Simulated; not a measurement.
# ScBr2, r2SCAN: a self-consistent calculation at fixed positions

Program: an electronic-structure code (development build), plane waves with its own PAW datasets. The system is an isolated atom, molecule or cluster in a periodic box.

## Input

Lengths are in Å, energies in eV and positions fractional. Keys for the starting density, mixing and convergence are left out.

```yaml
crystal:
  lattice:
    - [12.688711, 0.0, 0.0]
    - [0.0, 9.724943, 0.0]
    - [0.0, 0.0, 8.513971]
  atoms:
    - { symbol: Sc, position: [0.496038138, 0.486571324, 0.5022099] }
    - { symbol: Br, position: [0.305424727, 0.601494188, 0.455186669] }
    - { symbol: Br, position: [0.694575273, 0.398505812, 0.544813331] }
kpoints:
  mp_grid: { grid: [1, 1, 1], shift: [0.0, 0.0, 0.0] }
magnetization:
  spin_polarized: false
scf:
  occupations: { method: gaussian, width: 0.0127 }
  lower_state_search: "off"
hamiltonian:
  pseudopotentials: { kind: paw }
  xc: r2scan
total_charge: 1
basis:
  ecutwfc: 500
```

## Result

- Free energy: -7723.0164 eV per cell, -2574.3388 eV per atom (its zero depends on the PAW datasets)
- Energy extrapolated to zero smearing: -7723.0164 eV per cell
- Valence electrons: 24
- k-points at the start of the run: 1
- Spin: not polarised

Electrons near each atom are the smooth valence density's integral over a sphere (radii in Å: Sc 1.40, Br 1.40). The spheres may overlap, only waves up to 11 Å⁻¹ are summed, and the values aren't ionic charges.

| Atom | Electrons |
|---|---|
| Sc 1 | 9.01 |
| Br 2 | 5.93 |
| Br 3 | 5.93 |

Long-wave Fourier components of the smooth valence density, as its integral over the cell times exp(-iG·r), in electrons:

| h k l | d, Å | Re | Im |
|---|---|---|---|
| 1 0 0 | 12.689 | -14.2 | -0.23 |
| 0 1 0 | 9.725 | -19.8 | -0.76 |
| 0 0 1 | 8.514 | -21.4 | 0.12 |
| 1 1 0 | 7.719 | 19.4 | 0.97 |
| 1 -1 0 | 7.719 | 5.57 | -0.50 |
| 1 0 1 | 7.070 | 9.86 | 0.10 |
| 1 0 -1 | 7.070 | 16.1 | 0.34 |
| 0 1 1 | 6.406 | 19.7 | 0.61 |
| 0 1 -1 | 6.406 | 15.9 | 0.84 |
| 2 0 0 | 6.344 | -0.27 | 0.40 |
| 1 1 1 | 5.718 | -15.8 | -0.80 |
| 1 1 -1 | 5.718 | -19.1 | -1.04 |
| 1 -1 1 | 5.718 | -2.59 | 0.58 |
| 1 -1 -1 | 5.718 | -8.60 | 0.37 |

This state isn't known to be the ground state.
